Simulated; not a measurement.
# Sr4Tl2As2, PBE with spin-orbit coupling: a self-consistent calculation at fixed positions

Program: an electronic-structure code (development build), plane waves with its own PAW datasets. The cell is a known structure type with other elements put in, then strained and with its atoms displaced. It was generated, and needn't be a real material.

## Input

Lengths are in Å, energies in eV and positions fractional. Keys for the starting density, mixing and convergence are left out.

```yaml
crystal:
  lattice:
    - [4.97965, 4.30162, -0.029199]
    - [4.769477, -4.050611, -0.089931]
    - [0.075761, -0.046126, -6.063571]
  atoms:
    - { symbol: Sr, position: [0.664803, 0.960123, 0.735456] }
    - { symbol: Sr, position: [0.332688, 0.048969, 0.204582] }
    - { symbol: Sr, position: [0.985892, 0.685506, 0.273672] }
    - { symbol: Sr, position: [0.035112, 0.295477, 0.774594] }
    - { symbol: Tl, position: [0.520997, 0.499357, 0.996751] }
    - { symbol: Tl, position: [0.461004, 0.479887, 0.479125] }
    - { symbol: As, position: [0.207255, 0.781825, 0.764824] }
    - { symbol: As, position: [0.797074, 0.196103, 0.23703] }
kpoints:
  mp_grid: { grid: [3, 3, 3], shift: [0.0, 0.0, 0.0] }
magnetization:
  noncollinear: true
  spin_orbit: true
scf:
  occupations: { method: fermi_dirac }
hamiltonian:
  pseudopotentials: { kind: paw_fr }
  xc: pbe
basis:
  ecutwfc: 420
```

## Result

- Free energy: -46855.8314 eV per cell, -5856.9789 eV per atom (its zero depends on the PAW datasets)
- Energy extrapolated to zero smearing: -46855.7819 eV per cell
- Valence electrons: 96
- k-points at the start of the run: 14
- Spin: spinor wavefunctions, with every site's spin moment under 0.01 μB

Electrons near each atom are the smooth valence density's integral over a sphere (radii in Å: Sr 1.40, Tl 1.40, As 1.40). The spheres may overlap, only waves up to 11 Å⁻¹ are summed, and the values aren't ionic charges.

| Atom | Electrons |
|---|---|
| Sr 1 | 8.02 |
| Sr 2 | 8.04 |
| Sr 3 | 8.02 |
| Sr 4 | 8.04 |
| Tl 5 | 11.39 |
| Tl 6 | 11.37 |
| As 7 | 13.99 |
| As 8 | 13.99 |

Long-wave Fourier components of the smooth valence density, as its integral over the cell times exp(-iG·r), in electrons:

| h k l | d, Å | Re | Im |
|---|---|---|---|
| 1 0 0 | 6.502 | -6.52 | -2.47 |
| 0 1 0 | 6.181 | -4.86 | -1.69 |
| 0 0 1 | 6.062 | 4.01 | -0.94 |
| 1 1 0 | 4.869 | 28.0 | 4.05 |
| 1 0 1 | 4.444 | 14.0 | 1.34 |
| 1 0 -1 | 4.424 | -14.6 | 0.66 |
| 0 1 1 | 4.389 | -13.5 | -0.75 |
| 0 1 -1 | 4.269 | 16.8 | -1.58 |
| 1 -1 0 | 4.172 | -7.48 | 1.71 |
| 1 1 1 | 3.844 | 4.15 | -8.17 |
| 1 1 -1 | 3.750 | -0.64 | -6.12 |
| 1 -1 -1 | 3.462 | 6.99 | -1.39 |
| 1 -1 1 | 3.411 | -9.93 | -3.22 |
| 2 0 0 | 3.251 | 0.50 | 0.74 |

This state isn't known to be the ground state.
